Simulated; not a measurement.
# F6MgPd, r2SCAN: a self-consistent calculation at fixed positions

Program: an electronic-structure code (development build), plane waves with its own PAW datasets. The cell is disordered. It was generated, and needn't be a real material.

## Input

Lengths are in Å, energies in eV and positions fractional. Keys for the starting density, mixing and convergence are left out.

```yaml
crystal:
  lattice:
    - [4.467121, 0.432762, 0.658833]
    - [0.902673, 4.720276, 0.736728]
    - [0.01913, -0.532848, 4.66943]
  atoms:
    - { symbol: F, position: [0.705265, 0.896911, 0.834371] }
    - { symbol: F, position: [0.552209, 0.352479, 0.887245] }
    - { symbol: F, position: [0.759959, 0.588331, 0.096727] }
    - { symbol: F, position: [0.152944, 0.614521, 0.881212] }
    - { symbol: F, position: [0.72028, 0.577622, 0.611681] }
    - { symbol: F, position: [0.241808, 0.563763, 0.478371] }
    - { symbol: Mg, position: [0.124098, 0.121586, 0.895525] }
    - { symbol: Pd, position: [0.585322, 0.065983, 0.344207] }
kpoints:
  mp_grid: { grid: [4, 4, 4], shift: [0.0, 0.0, 0.5] }
magnetization:
  spin_polarized: false
scf:
  occupations: { method: fermi_dirac }
  lower_state_search: "off"
hamiltonian:
  pseudopotentials: { kind: paw }
  xc: r2scan
basis:
  ecutwfc: 500
```

## Result

- Free energy: -13755.2077 eV per cell, -1719.4010 eV per atom (its zero depends on the PAW datasets)
- Energy extrapolated to zero smearing: -13755.0558 eV per cell
- Valence electrons: 70
- k-points at the start of the run: 32
- Spin: not polarised

Electrons near each atom are the smooth valence density's integral over a sphere (radii in Å: F 0.96, Mg 1.40, Pd 1.40). The spheres may overlap, only waves up to 11 Å⁻¹ are summed, and the values aren't ionic charges.

| Atom | Electrons |
|---|---|
| F 1 | 6.60 |
| F 2 | 6.58 |
| F 3 | 6.56 |
| F 4 | 6.56 |
| F 5 | 6.52 |
| F 6 | 6.53 |
| Mg 7 | 8.42 |
| Pd 8 | 16.74 |

Long-wave Fourier components of the smooth valence density, as the integral over the cell of the density times exp(-iG·r), in electrons:

| h k l | d, Å | Re | Im |
|---|---|---|---|
| 0 0 1 | 4.655 | 4.86 | 6.08 |
| 0 1 0 | 4.642 | -1.20 | 0.24 |
| 1 0 0 | 4.293 | -11.1 | 10.7 |
| 1 1 0 | 3.751 | -9.94 | 11.3 |
| 1 0 1 | 3.385 | 13.0 | 7.74 |
| 0 1 1 | 3.288 | -3.80 | -9.05 |
| 0 1 -1 | 3.286 | 2.77 | 5.13 |
| 1 1 1 | 3.100 | 7.72 | -1.81 |
| 1 0 -1 | 2.968 | 3.65 | -8.57 |
| 1 -1 0 | 2.771 | -2.47 | -1.55 |
| 1 1 -1 | 2.769 | -2.57 | -12.6 |
| 1 -1 1 | 2.475 | 10.7 | 6.25 |
| 1 2 0 | 2.352 | -9.84 | -1.38 |
| 0 0 2 | 2.328 | 3.75 | 20.2 |

This state isn't known to be the ground state.
